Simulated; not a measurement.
# ZrGa3, r2SCAN: a self-consistent calculation at fixed positions

Program: an electronic-structure code (development build), plane waves with its own PAW datasets. The cell is a known structure type with other elements put in, then strained and with its atoms displaced. It was generated, and needn't be a real material.

## Input

Lengths are in Å, energies in eV and positions fractional. Keys for the starting density, mixing and convergence are left out.

```yaml
crystal:
  lattice:
    - [-0.028464, 3.800944, 0.063189]
    - [3.797418, -0.028464, 0.098979]
    - [1.769304, 1.812712, -4.265226]
  atoms:
    - { symbol: Zr, position: [0.998574, 0.007771, 0.992557] }
    - { symbol: Ga, position: [0.501412, 0.507605, 0.990933] }
    - { symbol: Ga, position: [0.740428, 0.264898, 0.501149] }
    - { symbol: Ga, position: [0.238687, 0.748539, 0.500178] }
kpoints:
  mp_grid: { grid: [5, 5, 4], shift: [0.5, 0.0, 0.0] }
magnetization:
  spin_polarized: false
scf:
  occupations: { method: fermi_dirac, width: 0.0135 }
  lower_state_search: "off"
hamiltonian:
  pseudopotentials: { kind: paw }
  xc: r2scan
basis:
  ecutwfc: 500
```

## Result

- Free energy: -15567.5462 eV per cell, -3891.8866 eV per atom (its zero depends on the PAW datasets)
- Energy extrapolated to zero smearing: -15567.5457 eV per cell
- Valence electrons: 51
- k-points at the start of the run: 51
- Spin: not polarised

Electrons near each atom are the smooth valence density's integral over a sphere (radii in Å: Zr 1.40, Ga 1.40). The spheres may overlap, only waves up to 11 Å⁻¹ are summed, and the values aren't ionic charges.

| Atom | Electrons |
|---|---|
| Zr 1 | 10.29 |
| Ga 2 | 12.34 |
| Ga 3 | 12.30 |
| Ga 4 | 12.29 |

Long-wave Fourier components of the smooth valence density, as its integral over the cell times exp(-iG·r), in electrons:

| h k l | d, Å | Re | Im |
|---|---|---|---|
| 0 0 1 | 4.340 | -2.41 | 1.09 |
| 0 1 0 | 3.545 | -3.80 | 0.17 |
| 1 0 0 | 3.525 | -2.70 | 0.15 |
| 1 0 1 | 3.437 | -3.04 | -0.09 |
| 0 1 1 | 3.410 | -1.83 | -0.14 |
| 1 -1 0 | 2.706 | -3.31 | -1.22 |
| 1 1 1 | 2.663 | -3.43 | -0.29 |
| 0 1 -1 | 2.361 | -2.86 | 0.39 |
| 1 0 -1 | 2.341 | -3.69 | 0.36 |
| 1 1 0 | 2.334 | 27.4 | -0.24 |
| 1 -1 1 | 2.310 | 27.0 | 2.76 |
| 1 -1 -1 | 2.283 | 26.8 | 1.61 |
| 1 0 2 | 2.265 | -3.53 | -0.39 |
| 0 1 2 | 2.244 | -4.60 | -0.29 |

This state isn't known to be the ground state.
